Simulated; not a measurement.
# CuNiSb2, a composed functional: a self-consistent calculation at fixed positions

Program: an electronic-structure code (development build), plane waves with its own PAW datasets. The cell is strained, with displaced atoms. It was generated, and needn't be a real material.

## Input

Lengths are in Å, energies in eV and positions fractional. Keys for the starting density, mixing and convergence are left out.

```yaml
crystal:
  lattice:
    - [4.019133, -0.007083, -0.043918]
    - [-2.0157, 3.467973, 0.05791]
    - [-0.055705, 0.052654, 5.137548]
  atoms:
    - { symbol: Cu, position: [0.073377, 0.005524, 0.023052], spin: 1.0 }
    - { symbol: Ni, position: [0.958006, 0.01764, 0.492824], spin: 2.0 }
    - { symbol: Sb, position: [0.291616, 0.633452, 0.322098] }
    - { symbol: Sb, position: [0.605038, 0.377729, 0.678077] }
kpoints:
  mp_grid: { grid: [3, 3, 2], shift: [0, 0, 0] }
magnetization:
  spin_polarized: true
scf:
  occupations: { method: fermi_dirac, width: 0.1474 }
hamiltonian:
  pseudopotentials: { kind: paw }
  xc: { exchange: pbesol, correlation: pbesol, exx: { coeff: 0.346 } }
basis:
  ecutwfc: 420
```

## Result

The hybrid ran on the mesh above. Its free energy and density were then corrected to a 5×5×4 mesh, by adding the change that a PBEsol run showed between the two meshes.

- Free energy: -25303.2170 eV per cell, -6325.8042 eV per atom (its zero depends on the PAW datasets)
- Valence electrons: 67
- k-points at the start of the run: 10
- Spin: collinear, with every site's spin moment under 0.01 μB

Electrons near each atom are the smooth valence density's integral over a sphere (radii in Å: Cu 1.40, Ni 1.38, Sb 1.40). The spheres may overlap, only waves up to 11 Å⁻¹ are summed, and the values aren't ionic charges.

| Atom | Electrons |
|---|---|
| Cu 1 | 18.56 |
| Ni 2 | 18.43 |
| Sb 3 | 13.43 |
| Sb 4 | 13.34 |

Long-wave Fourier components of the smooth valence density, as the integral over the cell of the density times exp(-iG·r), in electrons:

| h k l | d, Å | Re | Im |
|---|---|---|---|
| 0 0 1 | 5.136 | -9.81 | -3.22 |
| 1 -1 0 | 3.481 | 23.8 | -2.58 |
| 1 0 0 | 3.471 | 17.7 | -6.59 |
| 0 1 0 | 3.464 | 16.3 | -1.69 |
| 1 -1 -1 | 2.921 | -11.8 | -13.2 |
| 0 1 1 | 2.900 | 17.0 | -2.28 |
| 1 0 -1 | 2.887 | 16.6 | -1.98 |
| 1 0 1 | 2.865 | -9.26 | -15.0 |
| 0 1 -1 | 2.845 | -4.86 | 3.87 |
| 1 -1 1 | 2.843 | 15.2 | -7.41 |
| 0 0 2 | 2.568 | 16.0 | -2.73 |
| 1 -1 -2 | 2.096 | 32.8 | 5.41 |
| 0 1 2 | 2.083 | 20.3 | -3.96 |
| 1 0 -2 | 2.073 | 18.6 | -1.35 |

This state isn't known to be the ground state.
